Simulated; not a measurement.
# K2Ge2F6CsCl3, r2SCAN: a self-consistent calculation at fixed positions

Program: an electronic-structure code (development build), plane waves with its own PAW datasets. The cell is a stack of two films. It was generated, and needn't be a real material.

## Input

Lengths are in Å, energies in eV and positions fractional. Keys for the starting density, mixing and convergence are left out.

```yaml
crystal:
  lattice:
    - [5.111301, 0.019642, -0.004611]
    - [-0.021537, -5.599899, 0.0251]
    - [-0.009856, -0.048936, 10.782305]
  atoms:
    - { symbol: K, position: [0.837309, 0.385364, 0.353423] }
    - { symbol: K, position: [0.420104, 0.406434, 0.075211] }
    - { symbol: Ge, position: [0.085483, 0.89656, 0.21416] }
    - { symbol: F, position: [0.320212, 0.702037, 0.268319] }
    - { symbol: F, position: [0.341883, 0.133574, 0.273164] }
    - { symbol: F, position: [0.358512, 0.888027, 0.090784] }
    - { symbol: F, position: [0.919492, 0.13767, 0.148653] }
    - { symbol: F, position: [0.890976, 0.901859, 0.335972] }
    - { symbol: F, position: [0.905842, 0.679348, 0.142063] }
    - { symbol: Ge, position: [0.486299, 0.906869, 0.552552] }
    - { symbol: Cs, position: [0.94853, 0.43552, 0.83276] }
    - { symbol: Cl, position: [0.958061, 0.929985, 0.567859] }
    - { symbol: Cl, position: [0.440159, 0.917454, 0.818997] }
    - { symbol: Cl, position: [0.474893, 0.423772, 0.540528] }
kpoints:
  mp_grid: { grid: [4, 3, 2], shift: [0.5, 0.5, 0.0] }
magnetization:
  spin_polarized: false
scf:
  occupations: { method: fermi_dirac }
  lower_state_search: "off"
hamiltonian:
  pseudopotentials: { kind: paw }
  xc: r2scan
basis:
  ecutwfc: 500
```

## Result

- Free energy: -25499.1888 eV per cell, -1821.3706 eV per atom (its zero depends on the PAW datasets)
- Energy extrapolated to zero smearing: -25499.1888 eV per cell
- Valence electrons: 118
- k-points at the start of the run: 12
- Spin: not polarised

Electrons near each atom are the smooth valence density's integral over a sphere (radii in Å: K 1.40, Ge 1.40, F 0.96, Cs 1.40, Cl 1.28). The spheres may overlap, only waves up to 11 Å⁻¹ are summed, and the values aren't ionic charges.

| Atom | Electrons |
|---|---|
| K 1 | 7.84 |
| K 2 | 7.81 |
| Ge 3 | 16.02 |
| F 4 | 6.83 |
| F 5 | 6.74 |
| F 6 | 6.75 |
| F 7 | 6.81 |
| F 8 | 6.88 |
| F 9 | 6.83 |
| Ge 10 | 12.30 |
| Cs 11 | 6.66 |
| Cl 12 | 6.24 |
| Cl 13 | 6.15 |
| Cl 14 | 6.20 |

Long-wave Fourier components of the smooth valence density, as its integral over the cell times exp(-iG·r), in electrons:

| h k l | d, Å | Re | Im |
|---|---|---|---|
| 0 0 1 | 10.782 | -4.10 | -36.1 |
| 0 1 0 | 5.600 | 22.1 | 15.8 |
| 0 0 2 | 5.391 | -13.5 | -18.5 |
| 1 0 0 | 5.111 | 1.51 | -9.66 |
| 0 1 1 | 4.988 | -1.64 | -11.5 |
| 0 1 -1 | 4.951 | -13.3 | 6.85 |
| 1 0 -1 | 4.622 | 15.3 | 9.11 |
| 1 0 1 | 4.615 | 0.54 | -24.8 |
| 0 1 2 | 3.901 | 2.28 | -15.7 |
| 0 1 -2 | 3.866 | -16.0 | 7.05 |
| 1 -1 0 | 3.789 | -5.95 | -10.7 |
| 1 1 0 | 3.761 | 9.10 | -7.85 |
| 1 0 -2 | 3.712 | -13.0 | 1.44 |
| 1 0 2 | 3.706 | -29.4 | 11.4 |

This state isn't known to be the ground state.
